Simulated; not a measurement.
# Sm4Y2, PBE +U: a self-consistent calculation at fixed positions

Program: an electronic-structure code (development build), plane waves with its own PAW datasets. The cell is a known structure type with other elements put in, at an estimated volume. It was generated, and needn't be a real material.

## Input

Lengths are in Å, energies in eV and positions fractional. Keys for the starting density, mixing and convergence are left out.

```yaml
crystal:
  lattice:
    - [0.0, 4.37484437, 4.37484437]
    - [4.37484437, 0.0, 4.37484437]
    - [4.37484437, 4.37484437, 0.0]
  atoms:
    - { symbol: Sm, position: [0.625, 0.625, 0.625], spin: 3.5 }
    - { symbol: Sm, position: [0.125, 0.625, 0.625], spin: 3.5 }
    - { symbol: Sm, position: [0.625, 0.625, 0.125], spin: 3.5 }
    - { symbol: Sm, position: [0.625, 0.125, 0.625], spin: 3.5 }
    - { symbol: "Y", position: [0.0, 0.0, 0.0] }
    - { symbol: "Y", position: [0.25, 0.25, 0.25] }
  symmetry: { detect: false, time_reversal: true }
kpoints:
  mp_grid: { grid: [4, 4, 4], shift: [0.0, 0.0, 0.0] }
magnetization:
  spin_polarized: true
scf:
  occupations: { method: gaussian, width: 0.0856 }
hamiltonian:
  pseudopotentials: { kind: paw }
  xc: pbe
  hubbard:
    projectors: all-electron-ortho-atomic
    sites: [{ species: Sm, l: f, u: 6.23, j: 0.67 }]
basis:
  ecutwfc: 420
```

## Result

- Free energy: -40669.2045 eV per cell, -6778.2007 eV per atom (its zero depends on the PAW datasets)
- Energy extrapolated to zero smearing: -40669.1872 eV per cell
- Valence electrons: 86
- k-points at the start of the run: 36
- Spin: collinear
- Total spin moment of the cell: about 25.8 μB

Electrons near each atom are the smooth valence density's integral over a sphere (radii in Å: Sm 1.40, Y 1.40). The spheres may overlap, only waves up to 11 Å⁻¹ are summed, and the values aren't ionic charges. The spin moments are the program's own, from other spheres that don't overlap.

| Atom | Electrons | Spin moment, μB |
|---|---|---|
| Sm 1 | 14.12 | 6.03 |
| Sm 2 | 14.12 | 6.03 |
| Sm 3 | 14.12 | 6.03 |
| Sm 4 | 14.12 | 6.03 |
| Y 5 | 8.86 | 0.00 |
| Y 6 | 8.86 | 0.00 |

Long-wave Fourier components of the smooth valence density, as its integral over the cell times exp(-iG·r), in electrons:

| h k l | d, Å | Re | Im |
|---|---|---|---|
| 0 1 0 | 5.052 | -9.65 | 9.65 |
| 1 0 0 | 5.052 | -9.65 | 9.65 |
| 0 0 1 | 5.052 | -9.65 | 9.65 |
| 1 1 1 | 5.052 | -9.64 | -9.64 |
| 1 2 1 | 3.094 | 10.8 | 0.00 |
| 1 -1 0 | 3.094 | 10.8 | 0.00 |
| 2 1 1 | 3.094 | 10.8 | 0.00 |
| 0 1 -1 | 3.094 | 10.8 | 0.00 |
| 1 0 -1 | 3.094 | 10.8 | 0.00 |
| 1 1 2 | 3.094 | 10.8 | 0.00 |
| 0 2 1 | 2.638 | 15.3 | 15.3 |
| 2 0 1 | 2.638 | 15.3 | 15.3 |
| 1 2 0 | 2.638 | 15.3 | 15.3 |
| 1 -1 1 | 2.638 | 15.3 | -15.3 |

This state isn't known to be the ground state. An open f shell has many self-consistent states, and a run often ends in a higher one.
